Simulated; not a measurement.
# Na2Mn2Cl6, LDA +U: a self-consistent calculation at fixed positions

Program: an electronic-structure code (development build), plane waves with its own PAW datasets. The cell is strained, with displaced atoms. It was generated, and needn't be a real material.

## Input

Lengths are in Å, energies in eV and positions fractional. Keys for the starting density, mixing and convergence are left out.

```yaml
crystal:
  lattice:
    - [6.648062, -0.006507, -0.004307]
    - [-3.329666, 5.736447, 0.000484]
    - [-3.329967, 1.912502, 6.247476]
  atoms:
    - { symbol: Na, position: [0.189273, 0.907484, 0.420609] }
    - { symbol: Na, position: [0.931791, 0.119232, 0.621172] }
    - { symbol: Mn, position: [0.287458, 0.736828, 0.966015] }
    - { symbol: Mn, position: [0.650505, 0.357729, 0.921362] }
    - { symbol: Cl, position: [0.46918, 0.96913, 0.180893] }
    - { symbol: Cl, position: [0.053837, 0.299888, 0.207774] }
    - { symbol: Cl, position: [0.713328, 0.584215, 0.191842] }
    - { symbol: Cl, position: [0.625307, 0.077561, 0.768328] }
    - { symbol: Cl, position: [0.899107, 0.710475, 0.739638] }
    - { symbol: Cl, position: [0.389785, 0.491828, 0.746946] }
kpoints:
  mp_grid: { grid: [4, 4, 3], shift: [0.5, 0.5, 0.0] }
magnetization:
  spin_polarized: true
scf:
  occupations: { method: fermi_dirac, width: 0.1341 }
hamiltonian:
  pseudopotentials: { kind: paw }
  xc: lda
  hubbard:
    projectors: all-electron-ortho-atomic
    sites: [{ species: Mn, l: d, u: 2.64, j: 0.86 }]
    double_counting: amf
basis:
  ecutwfc: 420
```

## Result

- Free energy: -16890.5581 eV per cell, -1689.0558 eV per atom (its zero depends on the PAW datasets)
- Energy extrapolated to zero smearing: -16890.5526 eV per cell
- Valence electrons: 90
- k-points at the start of the run: 24
- Spin: collinear
- Total spin moment of the cell: about 2.0 μB

Electrons near each atom are the smooth valence density's integral over a sphere (radii in Å: Na 1.40, Mn 1.40, Cl 1.28). The spheres may overlap, only waves up to 11 Å⁻¹ are summed, and the values aren't ionic charges. The spin moments are the program's own, from other spheres that don't overlap.

| Atom | Electrons | Spin moment, μB |
|---|---|---|
| Na 1 | 8.19 | 0.00 |
| Na 2 | 8.36 | 0.00 |
| Mn 3 | 14.05 | 0.80 |
| Mn 4 | 14.65 | 0.76 |
| Cl 5 | 6.27 | 0.03 |
| Cl 6 | 6.17 | 0.03 |
| Cl 7 | 6.13 | 0.00 |
| Cl 8 | 6.20 | 0.02 |
| Cl 9 | 6.33 | 0.02 |
| Cl 10 | 6.43 | 0.02 |

Long-wave Fourier components of the smooth valence density, as its integral over the cell times exp(-iG·r), in electrons:

| h k l | d, Å | Re | Im |
|---|---|---|---|
| 0 0 1 | 6.246 | 18.5 | 11.8 |
| 1 -1 -1 | 5.504 | -15.9 | -6.29 |
| 1 0 0 | 5.492 | -5.99 | 0.38 |
| 0 1 0 | 5.483 | -0.18 | 2.82 |
| 1 -1 0 | 4.903 | -14.1 | -7.42 |
| 1 0 -1 | 4.902 | -9.77 | 5.65 |
| 0 1 1 | 4.889 | -13.0 | -0.73 |
| 1 -1 -2 | 3.635 | -32.2 | 3.34 |
| 0 1 -1 | 3.628 | -19.2 | 6.30 |
| 1 0 1 | 3.628 | -25.2 | -0.64 |
| 2 -1 -1 | 3.324 | 15.6 | 4.40 |
| 1 -2 -1 | 3.316 | 21.6 | 7.73 |
| 1 1 0 | 3.311 | 25.2 | -7.70 |
| 1 0 -2 | 3.141 | -7.60 | -1.89 |

A later search on this cell and these settings reached a state 1.9 meV per atom lower, so the state above isn't the ground state.
